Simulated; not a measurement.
# Ba4Ge2S8, PBE: a self-consistent calculation at fixed positions

Program: an electronic-structure code (development build), plane waves with its own PAW datasets. The cell is a known structure type with other elements put in, then strained and with its atoms displaced. It was generated, and needn't be a real material.

## Input

Lengths are in Å, energies in eV and positions fractional. Keys for the starting density, mixing and convergence are left out.

```yaml
crystal:
  lattice:
    - [6.731602, -0.02572, 0.023587]
    - [-0.026081, 6.862902, 0.027095]
    - [-2.864344, 0.044159, 8.401459]
  atoms:
    - { symbol: Ba, position: [0.272632, 0.240079, 0.065217] }
    - { symbol: Ba, position: [0.70572, 0.748637, 0.908214] }
    - { symbol: Ba, position: [0.203931, 0.240748, 0.561007] }
    - { symbol: Ba, position: [0.796934, 0.717365, 0.462008] }
    - { symbol: Ge, position: [0.789166, 0.240774, 0.701426] }
    - { symbol: Ge, position: [0.221229, 0.738754, 0.309306] }
    - { symbol: S, position: [0.612931, 0.257338, 0.452851] }
    - { symbol: S, position: [0.379389, 0.755322, 0.554453] }
    - { symbol: S, position: [0.983502, 0.489894, 0.238287] }
    - { symbol: S, position: [0.007543, 0.003947, 0.761722] }
    - { symbol: S, position: [0.018986, 0.506021, 0.795138] }
    - { symbol: S, position: [0.003423, 0.003287, 0.222808] }
    - { symbol: S, position: [0.583193, 0.277918, 0.879289] }
    - { symbol: S, position: [0.413175, 0.748602, 0.144308] }
kpoints:
  mp_grid: { grid: [3, 3, 2], shift: [0.0, 0.5, 0.5] }
magnetization:
  spin_polarized: false
scf:
  occupations: { method: fermi_dirac }
  lower_state_search: "off"
hamiltonian:
  pseudopotentials: { kind: paw }
  xc: pbe
basis:
  ecutwfc: 420
```

## Result

- Free energy: -39624.4261 eV per cell, -2830.3161 eV per atom (its zero depends on the PAW datasets)
- Energy extrapolated to zero smearing: -39624.4261 eV per cell
- Valence electrons: 116
- k-points at the start of the run: 9
- Spin: not polarised

Electrons near each atom are the smooth valence density's integral over a sphere (radii in Å: Ba 1.40, Ge 1.40, S 1.32). The spheres may overlap, only waves up to 11 Å⁻¹ are summed, and the values aren't ionic charges.

| Atom | Electrons |
|---|---|
| Ba 1 | 7.36 |
| Ba 2 | 7.32 |
| Ba 3 | 7.37 |
| Ba 4 | 7.36 |
| Ge 5 | 13.35 |
| Ge 6 | 13.42 |
| S 7 | 5.38 |
| S 8 | 5.46 |
| S 9 | 5.33 |
| S 10 | 5.46 |
| S 11 | 5.34 |
| S 12 | 5.33 |
| S 13 | 5.28 |
| S 14 | 5.34 |

Long-wave Fourier components of the smooth valence density, as its integral over the cell times exp(-iG·r), in electrons:

| h k l | d, Å | Re | Im |
|---|---|---|---|
| 0 0 1 | 8.411 | -9.68 | 2.14 |
| 0 1 0 | 6.863 | -1.93 | -0.47 |
| 1 0 0 | 6.379 | 10.6 | -1.13 |
| 1 0 -1 | 6.108 | 21.7 | -0.54 |
| 0 1 1 | 5.338 | 24.4 | -0.44 |
| 0 1 -1 | 5.297 | -23.7 | -3.28 |
| 1 -1 0 | 4.683 | -9.05 | 0.41 |
| 1 1 0 | 4.661 | 10.1 | -3.05 |
| 1 -1 -1 | 4.586 | 13.2 | -1.68 |
| 1 1 -1 | 4.540 | -11.4 | 0.91 |
| 1 0 1 | 4.445 | -26.4 | 0.54 |
| 0 0 2 | 4.206 | -12.1 | 1.47 |
| 1 0 -2 | 4.177 | -13.6 | -0.06 |
| 1 1 1 | 3.732 | -6.30 | -0.23 |

This state isn't known to be the ground state.
